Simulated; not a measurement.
# SeO2Yb2, PBE: a self-consistent calculation at fixed positions

Program: an electronic-structure code (development build), plane waves with its own PAW datasets. The cell is strained, with displaced atoms. It was generated, and needn't be a real material.

## Input

Lengths are in Å, energies in eV and positions fractional. Keys for the starting density, mixing and convergence are left out.

```yaml
crystal:
  lattice:
    - [1.896664, 3.260824, 0.000477]
    - [-1.85826, 3.238651, 0.010309]
    - [-0.017507, 0.011088, 6.603178]
  atoms:
    - { symbol: Se, position: [0.055284, 0.909399, 0.984787] }
    - { symbol: O, position: [0.365412, 0.214335, 0.629839] }
    - { symbol: O, position: [0.680436, 0.661553, 0.375684] }
    - { symbol: Yb, position: [0.282766, 0.330852, 0.31813] }
    - { symbol: Yb, position: [0.690152, 0.628721, 0.679627] }
kpoints:
  mp_grid: { grid: [6, 6, 3], shift: [0.0, 0.5, 0.5] }
magnetization:
  spin_polarized: false
scf:
  occupations: { method: fermi_dirac }
  lower_state_search: "off"
hamiltonian:
  pseudopotentials: { kind: paw }
  xc: pbe
basis:
  ecutwfc: 420
```

## Result

- Free energy: -34200.1360 eV per cell, -6840.0272 eV per atom (its zero depends on the PAW datasets)
- Energy extrapolated to zero smearing: -34199.9421 eV per cell
- Valence electrons: 76
- k-points at the start of the run: 54
- Spin: not polarised

Electrons near each atom are the smooth valence density's integral over a sphere (radii in Å: Se 1.40, O 0.95, Yb 1.40). The spheres may overlap, only waves up to 11 Å⁻¹ are summed, and the values aren't ionic charges.

| Atom | Electrons |
|---|---|
| Se 1 | 15.03 |
| O 2 | 5.84 |
| O 3 | 5.84 |
| Yb 4 | 22.44 |
| Yb 5 | 22.64 |

Long-wave Fourier components of the smooth valence density, as its integral over the cell times exp(-iG·r), in electrons:

| h k l | d, Å | Re | Im |
|---|---|---|---|
| 0 0 1 | 6.603 | -11.6 | 1.43 |
| 0 0 2 | 3.301 | -11.2 | 1.90 |
| 1 0 0 | 3.268 | -4.26 | -3.98 |
| 1 1 0 | 3.250 | -15.8 | -3.55 |
| 0 1 0 | 3.235 | -12.0 | 2.97 |
| 1 0 -1 | 2.932 | 39.8 | -1.88 |
| 1 0 1 | 2.925 | -4.94 | -6.33 |
| 1 1 1 | 2.920 | 41.3 | 10.3 |
| 0 1 1 | 2.912 | -0.01 | 7.28 |
| 1 1 -1 | 2.912 | 4.40 | 0.57 |
| 0 1 -1 | 2.898 | 35.9 | 6.57 |
| 1 0 -2 | 2.326 | -1.09 | -6.29 |
| 1 1 2 | 2.320 | 7.13 | 3.24 |
| 1 0 2 | 2.319 | 27.7 | 2.14 |

This state isn't known to be the ground state.
